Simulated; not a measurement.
# K4ZnAs2, PBE: a self-consistent calculation at fixed positions

Program: an electronic-structure code (development build), plane waves with its own PAW datasets. The cell matches entry 8102969 of the Crystallography Open Database, at 1.026 times its volume per atom.

## Input

Lengths are in Å, energies in eV and positions fractional. Keys for the starting density, mixing and convergence are left out.

```yaml
crystal:
  lattice:
    - [5.8015, 0.0, 0.0]
    - [2.900347, 5.024945, 0.0]
    - [2.900619, 1.674982, 9.030984]
  atoms:
    - { symbol: K, position: [0.7912, 0.7912, 0.6264] }
    - { symbol: K, position: [0.2088, 0.2088, 0.3736] }
    - { symbol: K, position: [0.61521, 0.61521, 0.15437] }
    - { symbol: K, position: [0.38479, 0.38479, 0.84563] }
    - { symbol: Zn, position: [0.0, 0.0, 0.0] }
    - { symbol: As, position: [0.91465, 0.91465, 0.25605] }
    - { symbol: As, position: [0.08535, 0.08535, 0.74395] }
kpoints:
  mp_grid: { grid: [4, 4, 2], shift: [0.0, 0.0, 0.0] }
magnetization:
  spin_polarized: false
scf:
  occupations: { method: methfessel_paxton, width: 0.1718 }
  lower_state_search: "off"
hamiltonian:
  pseudopotentials: { kind: paw }
  xc: pbe
basis:
  ecutwfc: 420
```

## Result

- Free energy: -19185.6968 eV per cell, -2740.8138 eV per atom (its zero depends on the PAW datasets)
- Energy extrapolated to zero smearing: -19185.6970 eV per cell
- Valence electrons: 78
- k-points at the start of the run: 20
- Spin: not polarised

Electrons near each atom are the smooth valence density's integral over a sphere (radii in Å: K 1.40, Zn 1.40, As 1.40). The spheres may overlap, only waves up to 11 Å⁻¹ are summed, and the values aren't ionic charges.

| Atom | Electrons |
|---|---|
| K 1 | 7.84 |
| K 2 | 7.84 |
| K 3 | 7.83 |
| K 4 | 7.83 |
| Zn 5 | 11.35 |
| As 6 | 14.01 |
| As 7 | 14.01 |

Long-wave Fourier components of the smooth valence density, as its integral over the cell times exp(-iG·r), in electrons:

| h k l | d, Å | Re | Im |
|---|---|---|---|
| 0 0 1 | 9.031 | 8.11 | 0.00 |
| 0 1 0 | 4.941 | 25.9 | 0.00 |
| 1 0 0 | 4.940 | 25.9 | 0.00 |
| 1 1 1 | 4.940 | 25.9 | 0.00 |
| 0 1 1 | 4.711 | 12.3 | 0.00 |
| 1 0 1 | 4.711 | 12.3 | 0.00 |
| 1 1 0 | 4.711 | 12.3 | 0.00 |
| 0 0 2 | 4.516 | -20.4 | 0.00 |
| 0 1 -1 | 4.036 | -9.14 | 0.00 |
| 1 0 -1 | 4.035 | -9.14 | 0.00 |
| 1 1 2 | 4.035 | -9.14 | 0.00 |
| 0 1 2 | 3.684 | 10.7 | 0.00 |
| 1 0 2 | 3.684 | 10.7 | 0.00 |
| 1 1 -1 | 3.684 | 10.7 | 0.00 |

This state isn't known to be the ground state.
